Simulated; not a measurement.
# Pb2Ge2Ba, PBE: a self-consistent calculation at fixed positions

Program: an electronic-structure code (development build), plane waves with its own PAW datasets. The cell is a known structure type with other elements put in, then strained and with its atoms displaced. It was generated, and needn't be a real material.

## Input

Lengths are in Å, energies in eV and positions fractional. Keys for the starting density, mixing and convergence are left out.

```yaml
crystal:
  lattice:
    - [2.51534, 4.27314, 0.080957]
    - [-2.423764, 4.220269, 0.051303]
    - [0.050357, 0.129668, 8.357739]
  atoms:
    - { symbol: Pb, position: [0.304277, 0.365701, 0.634774] }
    - { symbol: Pb, position: [0.659788, 0.639545, 0.367787] }
    - { symbol: Ge, position: [0.357161, 0.323608, 0.266049] }
    - { symbol: Ge, position: [0.649338, 0.678015, 0.717221] }
    - { symbol: Ba, position: [0.049038, 0.955315, 0.010735] }
kpoints:
  mp_grid: { grid: [4, 4, 2], shift: [0.5, 0.5, 0.5] }
magnetization:
  spin_polarized: false
scf:
  occupations: { method: fermi_dirac }
  lower_state_search: "off"
hamiltonian:
  pseudopotentials: { kind: paw }
  xc: pbe
basis:
  ecutwfc: 420
```

## Result

- Free energy: -38353.1095 eV per cell, -7670.6219 eV per atom (its zero depends on the PAW datasets)
- Energy extrapolated to zero smearing: -38353.0877 eV per cell
- Valence electrons: 66
- k-points at the start of the run: 16
- Spin: not polarised

Electrons near each atom are the smooth valence density's integral over a sphere (radii in Å: Pb 1.40, Ge 1.40, Ba 1.40). The spheres may overlap, only waves up to 11 Å⁻¹ are summed, and the values aren't ionic charges.

| Atom | Electrons |
|---|---|
| Pb 1 | 11.99 |
| Pb 2 | 12.00 |
| Ge 3 | 12.75 |
| Ge 4 | 12.75 |
| Ba 5 | 7.32 |

Long-wave Fourier components of the smooth valence density, as its integral over the cell times exp(-iG·r), in electrons:

| h k l | d, Å | Re | Im |
|---|---|---|---|
| 0 0 1 | 8.354 | -12.7 | -0.65 |
| 1 0 0 | 4.308 | -17.4 | -2.40 |
| 1 1 0 | 4.245 | -12.5 | -0.62 |
| 0 1 0 | 4.230 | -17.7 | 1.77 |
| 0 0 2 | 4.177 | -18.3 | -2.98 |
| 1 0 1 | 3.870 | 7.16 | -0.47 |
| 1 1 1 | 3.832 | 18.0 | -0.56 |
| 1 0 -1 | 3.790 | 16.9 | -3.37 |
| 0 1 1 | 3.782 | 5.16 | -0.27 |
| 0 1 -1 | 3.765 | 22.8 | 0.44 |
| 1 1 -1 | 3.738 | 4.17 | 3.35 |
| 1 0 2 | 3.038 | 6.20 | -1.40 |
| 1 1 2 | 3.024 | 20.9 | 0.86 |
| 0 1 2 | 2.980 | 6.36 | 2.13 |

This state isn't known to be the ground state.
